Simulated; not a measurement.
# TbO2, r2SCAN +U with spin-orbit coupling: a self-consistent calculation at fixed positions

Program: an electronic-structure code (development build), plane waves with its own PAW datasets. The cell is a known structure type with other elements put in, at an estimated volume, with no exact symmetry. It was generated, and needn't be a real material.

## Input

Lengths are in Å, energies in eV and positions fractional. Keys for the starting density, mixing and convergence are left out.

```yaml
crystal:
  lattice:
    - [0.0, 2.61629632, 2.61629632]
    - [2.61629632, 0.0, 2.61629632]
    - [2.61629632, 2.61629632, 0.0]
  atoms:
    - { symbol: Tb, position: [0.997001955, 0.009356173, 0.994447189] }
    - { symbol: O, position: [0.24171576, 0.24962727, 0.248745344] }
    - { symbol: O, position: [0.757558104, 0.753756897, 0.739982222] }
kpoints:
  mp_grid: { grid: [6, 6, 6], shift: [0.0, 0.0, 0.0] }
magnetization:
  noncollinear: true
  spin_orbit: true
scf:
  occupations: { method: fermi_dirac, width: 0.0482 }
hamiltonian:
  pseudopotentials: { kind: paw_fr }
  xc: r2scan
  hubbard:
    projectors: all-electron-ortho-atomic
    sites: [{ species: Tb, l: f, u: 6.33, j: 0.38 }]
basis:
  ecutwfc: 500
```

## Result

- Free energy: -11071.9826 eV per cell, -3690.6609 eV per atom (its zero depends on the PAW datasets)
- Energy extrapolated to zero smearing: -11071.9649 eV per cell
- Valence electrons: 31
- k-points at the start of the run: 112
- Spin: spinor wavefunctions, with every site's spin moment under 0.01 μB

Electrons near each atom are the smooth valence density's integral over a sphere (radii in Å: Tb 1.40, O 0.95). The spheres may overlap, only waves up to 11 Å⁻¹ are summed, and the values aren't ionic charges.

| Atom | Electrons |
|---|---|
| Tb 1 | 17.04 |
| O 2 | 5.70 |
| O 3 | 5.70 |

Eigenvalues of the Hubbard occupation matrices (spin and orbital together):

- Tb 1 4f: 0.01 0.01 0.01 0.01 0.03 0.03 0.98 0.98 0.99 0.99 1.00 1.00 1.00 1.00

Long-wave Fourier components of the smooth valence density, as its integral over the cell times exp(-iG·r), in electrons:

| h k l | d, Å | Re | Im |
|---|---|---|---|
| 0 0 1 | 3.021 | 11.4 | 0.40 |
| 0 1 0 | 3.021 | 11.7 | -0.68 |
| 1 0 0 | 3.021 | 12.1 | 0.22 |
| 1 1 1 | 3.021 | 11.3 | -0.07 |
| 0 1 1 | 2.616 | 2.09 | -0.45 |
| 1 0 1 | 2.616 | 2.09 | 0.24 |
| 1 1 0 | 2.616 | 2.07 | -0.34 |
| 0 1 -1 | 1.850 | 12.1 | -0.88 |
| 1 0 -1 | 1.850 | 12.2 | -0.29 |
| 1 1 2 | 1.850 | 12.1 | 0.54 |
| 1 2 1 | 1.850 | 12.2 | -0.34 |
| 1 -1 0 | 1.850 | 12.1 | 0.59 |
| 2 1 1 | 1.850 | 12.2 | 0.25 |
| 0 1 2 | 1.578 | 5.26 | 0.07 |

A later search on this cell and these settings reached a state 1913 meV per atom lower, so the state above isn't the ground state. An open f shell has many self-consistent states, and a run often ends in a higher one.
